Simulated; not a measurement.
# NaScTe2, PBEsol: a self-consistent calculation at fixed positions

Program: an electronic-structure code (development build), plane waves with its own PAW datasets. The cell is strained, with displaced atoms. It was generated, and needn't be a real material.

## Input

Lengths are in Å, energies in eV and positions fractional. Keys for the starting density, mixing and convergence are left out.

```yaml
crystal:
  lattice:
    - [4.1324, 0.009381, -0.001203]
    - [-2.058076, 3.566047, 0.008893]
    - [-2.065633, 1.202589, 7.435805]
  atoms:
    - { symbol: Na, position: [0.049274, 0.885868, 0.973731] }
    - { symbol: Sc, position: [0.540501, 0.551637, 0.476586] }
    - { symbol: Te, position: [0.260141, 0.68513, 0.728362] }
    - { symbol: Te, position: [0.699335, 0.275128, 0.284974] }
kpoints:
  mp_grid: { grid: [5, 5, 3], shift: [0.0, 0.5, 0.5] }
magnetization:
  spin_polarized: false
scf:
  occupations: { method: fermi_dirac }
hamiltonian:
  pseudopotentials: { kind: paw }
  xc: pbesol
basis:
  ecutwfc: 420
```

## Result

- Free energy: -17394.0106 eV per cell, -4348.5027 eV per atom (its zero depends on the PAW datasets)
- Energy extrapolated to zero smearing: -17394.0097 eV per cell
- Valence electrons: 52
- k-points at the start of the run: 38
- Spin: not polarised

Electrons near each atom are the smooth valence density's integral over a sphere (radii in Å: Na 1.40, Sc 1.40, Te 1.40). The spheres may overlap, only waves up to 11 Å⁻¹ are summed, and the values aren't ionic charges.

| Atom | Electrons |
|---|---|
| Na 1 | 8.32 |
| Sc 2 | 9.63 |
| Te 3 | 14.24 |
| Te 4 | 14.35 |

Long-wave Fourier components of the smooth valence density, as its integral over the cell times exp(-iG·r), in electrons:

| h k l | d, Å | Re | Im |
|---|---|---|---|
| 0 0 1 | 7.432 | -6.56 | 0.21 |
| 0 0 2 | 3.716 | -7.02 | 6.22 |
| 1 0 0 | 3.539 | -4.26 | -0.85 |
| 1 -1 -1 | 3.526 | 8.55 | -5.41 |
| 0 1 0 | 3.523 | -7.38 | 6.16 |
| 1 0 -1 | 3.410 | -6.68 | -9.24 |
| 0 1 1 | 3.405 | -7.44 | 2.61 |
| 1 -1 0 | 3.397 | -8.11 | -5.54 |
| 1 0 1 | 3.017 | 31.8 | -0.02 |
| 1 -1 -2 | 3.010 | 20.1 | -6.76 |
| 0 1 -1 | 3.000 | 29.7 | 3.73 |
| 0 1 2 | 2.794 | 7.81 | 6.23 |
| 1 0 -2 | 2.791 | 9.09 | 1.18 |
| 1 -1 1 | 2.783 | -6.70 | -5.94 |

This state isn't known to be the ground state.
